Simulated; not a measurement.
# Cu4Si2Zr3, a composed functional: a self-consistent calculation at fixed positions

Program: an electronic-structure code (development build), plane waves with its own PAW datasets. The cell is disordered. It was generated, and needn't be a real material.

## Input

Lengths are in Å, energies in eV and positions fractional. Keys for the starting density, mixing and convergence are left out.

```yaml
crystal:
  lattice:
    - [4.4849, -0.316341, 0.462571]
    - [-0.084354, 5.553699, -1.113009]
    - [0.393631, -0.582316, 5.890426]
  atoms:
    - { symbol: Cu, position: [0.369691, 0.179767, 0.069587] }
    - { symbol: Cu, position: [0.067846, 0.795247, 0.026192] }
    - { symbol: Cu, position: [0.576727, 0.782936, 0.969702] }
    - { symbol: Cu, position: [0.20123, 0.916933, 0.473675] }
    - { symbol: Si, position: [0.80056, 0.059171, 0.773661] }
    - { symbol: Si, position: [0.932083, 0.643301, 0.653355] }
    - { symbol: Zr, position: [0.748697, 0.112253, 0.374495] }
    - { symbol: Zr, position: [0.290274, 0.37892, 0.734688] }
    - { symbol: Zr, position: [0.669333, 0.58052, 0.297809] }
kpoints:
  mp_grid: { grid: [4, 4, 3], shift: [0.0, 0.0, 0.0] }
magnetization:
  spin_polarized: false
scf:
  occupations: { method: fermi_dirac }
  lower_state_search: "off"
hamiltonian:
  pseudopotentials: { kind: paw }
  xc: { exchange: { pbe: 0.47, rpbe: 0.53 }, correlation: lyp }
basis:
  ecutwfc: 420
```

## Result

- Free energy: -40343.7473 eV per cell, -4482.6386 eV per atom (its zero depends on the PAW datasets)
- Energy extrapolated to zero smearing: -40343.6442 eV per cell
- Valence electrons: 120
- k-points at the start of the run: 26
- Spin: not polarised

Electrons near each atom are the smooth valence density's integral over a sphere (radii in Å: Cu 1.40, Si 1.40, Zr 1.40). The spheres may overlap, only waves up to 11 Å⁻¹ are summed, and the values aren't ionic charges.

| Atom | Electrons |
|---|---|
| Cu 1 | 18.76 |
| Cu 2 | 19.09 |
| Cu 3 | 19.26 |
| Cu 4 | 18.98 |
| Si 5 | 3.75 |
| Si 6 | 4.01 |
| Zr 7 | 10.41 |
| Zr 8 | 10.30 |
| Zr 9 | 10.27 |

Long-wave Fourier components of the smooth valence density, as its integral over the cell times exp(-iG·r), in electrons:

| h k l | d, Å | Re | Im |
|---|---|---|---|
| 0 0 1 | 5.608 | 21.2 | -11.1 |
| 0 1 0 | 5.409 | 23.9 | 19.7 |
| 0 1 -1 | 4.588 | -0.26 | 20.4 |
| 1 0 0 | 4.444 | -9.44 | -16.4 |
| 1 0 1 | 3.772 | -7.15 | 0.81 |
| 1 -1 0 | 3.531 | 11.2 | -24.8 |
| 1 -1 1 | 3.506 | -6.15 | 1.87 |
| 0 1 1 | 3.441 | -1.33 | 3.69 |
| 1 1 0 | 3.343 | -2.44 | 0.34 |
| 1 0 -1 | 3.251 | -18.1 | -2.76 |
| 1 1 -1 | 2.949 | -20.0 | 16.3 |
| 0 1 -2 | 2.835 | 40.0 | 23.6 |
| 0 0 2 | 2.804 | 37.8 | 1.31 |
| 1 1 1 | 2.800 | -27.6 | 6.80 |

This state isn't known to be the ground state.
